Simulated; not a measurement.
# Y2As2O8, PBE with spin-orbit coupling: a self-consistent calculation at fixed positions

Program: an electronic-structure code (development build), plane waves with its own PAW datasets. The cell is a known structure type with other elements put in, at an estimated volume. It was generated, and needn't be a real material.

## Input

Lengths are in Å, energies in eV and positions fractional. Keys for the starting density, mixing and convergence are left out.

```yaml
crystal:
  lattice:
    - [-3.523545, 3.523545, 3.155532]
    - [3.523545, -3.523545, 3.155532]
    - [3.523545, 3.523545, -3.155532]
  atoms:
    - { symbol: "Y", position: [0.875, 0.125, 0.75] }
    - { symbol: "Y", position: [0.125, 0.875, 0.25] }
    - { symbol: As, position: [0.625, 0.375, 0.25] }
    - { symbol: As, position: [0.375, 0.625, 0.75] }
    - { symbol: O, position: [0.6319, 0.199, 0.4329] }
    - { symbol: O, position: [0.199, 0.2661, 0.5671] }
    - { symbol: O, position: [0.2661, 0.199, 0.0671] }
    - { symbol: O, position: [0.199, 0.6319, 0.9329] }
    - { symbol: O, position: [0.3681, 0.801, 0.5671] }
    - { symbol: O, position: [0.801, 0.3681, 0.0671] }
    - { symbol: O, position: [0.7339, 0.801, 0.9329] }
    - { symbol: O, position: [0.801, 0.7339, 0.4329] }
kpoints:
  mp_grid: { grid: [4, 4, 4], shift: [0.0, 0.0, 0.0] }
magnetization:
  noncollinear: true
  spin_orbit: true
scf:
  occupations: { method: fermi_dirac, width: 0.0529 }
hamiltonian:
  pseudopotentials: { kind: paw_fr }
  xc: pbe
basis:
  ecutwfc: 420
```

## Result

- Free energy: -21959.5216 eV per cell, -1829.9601 eV per atom (its zero depends on the PAW datasets)
- Energy extrapolated to zero smearing: -21959.5216 eV per cell
- Valence electrons: 100
- k-points at the start of the run: 13
- Spin: spinor wavefunctions, with every site's spin moment under 0.01 μB

Electrons near each atom are the smooth valence density's integral over a sphere (radii in Å: Y 1.40, As 1.40, O 0.95). The spheres may overlap, only waves up to 11 Å⁻¹ are summed, and the values aren't ionic charges.

| Atom | Electrons |
|---|---|
| Y 1 | 8.93 |
| Y 2 | 8.93 |
| As 3 | 16.66 |
| As 4 | 16.66 |
| O 5 | 5.81 |
| O 6 | 5.81 |
| O 7 | 5.81 |
| O 8 | 5.81 |
| O 9 | 5.81 |
| O 10 | 5.81 |
| O 11 | 5.81 |
| O 12 | 5.81 |

Long-wave Fourier components of the smooth valence density, as its integral over the cell times exp(-iG·r), in electrons:

| h k l | d, Å | Re | Im |
|---|---|---|---|
| 0 1 0 | 4.701 | -7.92 | 0.00 |
| 0 1 -1 | 4.701 | 7.92 | 0.00 |
| 1 0 0 | 4.701 | -7.92 | 0.00 |
| 1 0 -1 | 4.701 | -7.92 | 0.00 |
| 1 -1 1 | 3.523 | -40.2 | 0.00 |
| 1 -1 -1 | 3.523 | 40.2 | 0.00 |
| 0 1 1 | 2.820 | -16.7 | 0.00 |
| 0 1 -2 | 2.820 | 16.7 | 0.00 |
| 1 0 1 | 2.820 | 16.7 | 0.00 |
| 1 0 -2 | 2.820 | 16.7 | 0.00 |
| 1 -2 0 | 2.820 | 16.7 | 0.00 |
| 1 -2 1 | 2.820 | 16.7 | 0.00 |
| 2 -1 0 | 2.820 | 16.7 | 0.00 |
| 2 -1 -1 | 2.820 | -16.7 | 0.00 |

This state isn't known to be the ground state.
